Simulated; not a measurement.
# NdSe2Bi, r2SCAN +U: a self-consistent calculation at fixed positions

Program: an electronic-structure code (development build), plane waves with its own PAW datasets. The cell is a known structure type with other elements put in, at an estimated volume. It was generated, and needn't be a real material.

## Input

Lengths are in Å, energies in eV and positions fractional. Keys for the starting density, mixing and convergence are left out.

```yaml
crystal:
  lattice:
    - [2.073036, 3.590604, 0.0]
    - [-2.073036, 3.590604, 0.0]
    - [-2.073036, 1.196865, 7.544122]
  atoms:
    - { symbol: Nd, position: [0.5, 0.0, 0.5] }
    - { symbol: Se, position: [0.2327, 0.5346, 0.6981] }
    - { symbol: Se, position: [0.7673, 0.4654, 0.3019] }
    - { symbol: Bi, position: [0.0, 0.0, 0.0] }
kpoints:
  mp_grid: { grid: [5, 5, 3], shift: [0.0, 0.5, 0.5] }
magnetization:
  spin_polarized: false
scf:
  occupations: { method: fermi_dirac }
hamiltonian:
  pseudopotentials: { kind: paw }
  xc: r2scan
  hubbard:
    projectors: all-electron-ortho-atomic
    sites: [{ species: Nd, l: f, u: 5.51, j: 0.99 }]
basis:
  ecutwfc: 500
```

## Result

- Free energy: -30711.5285 eV per cell, -7677.8821 eV per atom (its zero depends on the PAW datasets)
- Energy extrapolated to zero smearing: -30711.4636 eV per cell
- Valence electrons: 61
- k-points at the start of the run: 24
- Spin: not polarised

Electrons near each atom are the smooth valence density's integral over a sphere (radii in Å: Nd 1.40, Se 1.40, Bi 1.40). The spheres may overlap, only waves up to 11 Å⁻¹ are summed, and the values aren't ionic charges.

| Atom | Electrons |
|---|---|
| Nd 1 | 11.66 |
| Se 2 | 15.18 |
| Se 3 | 15.18 |
| Bi 4 | 12.56 |

Eigenvalues of the Hubbard occupation matrices (for one spin):

- Nd 1 4f: 0.01 0.01 0.01 0.02 0.02 0.71 0.99

Long-wave Fourier components of the smooth valence density, as its integral over the cell times exp(-iG·r), in electrons:

| h k l | d, Å | Re | Im |
|---|---|---|---|
| 0 0 1 | 7.544 | -8.43 | 0.00 |
| 0 0 2 | 3.772 | -1.55 | 0.00 |
| 1 0 0 | 3.546 | 3.83 | 0.00 |
| 0 1 1 | 3.546 | 3.84 | 0.00 |
| 1 1 0 | 3.546 | 3.83 | 0.00 |
| 1 0 -1 | 3.422 | -6.69 | 0.00 |
| 0 1 0 | 3.422 | -6.68 | 0.00 |
| 1 1 1 | 3.422 | -6.69 | 0.00 |
| 1 0 1 | 3.032 | 34.5 | 0.00 |
| 0 1 2 | 3.032 | 34.5 | 0.00 |
| 1 1 -1 | 3.032 | 34.5 | 0.00 |
| 1 0 -2 | 2.813 | 12.1 | 0.00 |
| 1 1 2 | 2.813 | 12.1 | 0.00 |
| 0 1 -1 | 2.813 | 12.1 | 0.00 |

This state isn't known to be the ground state.
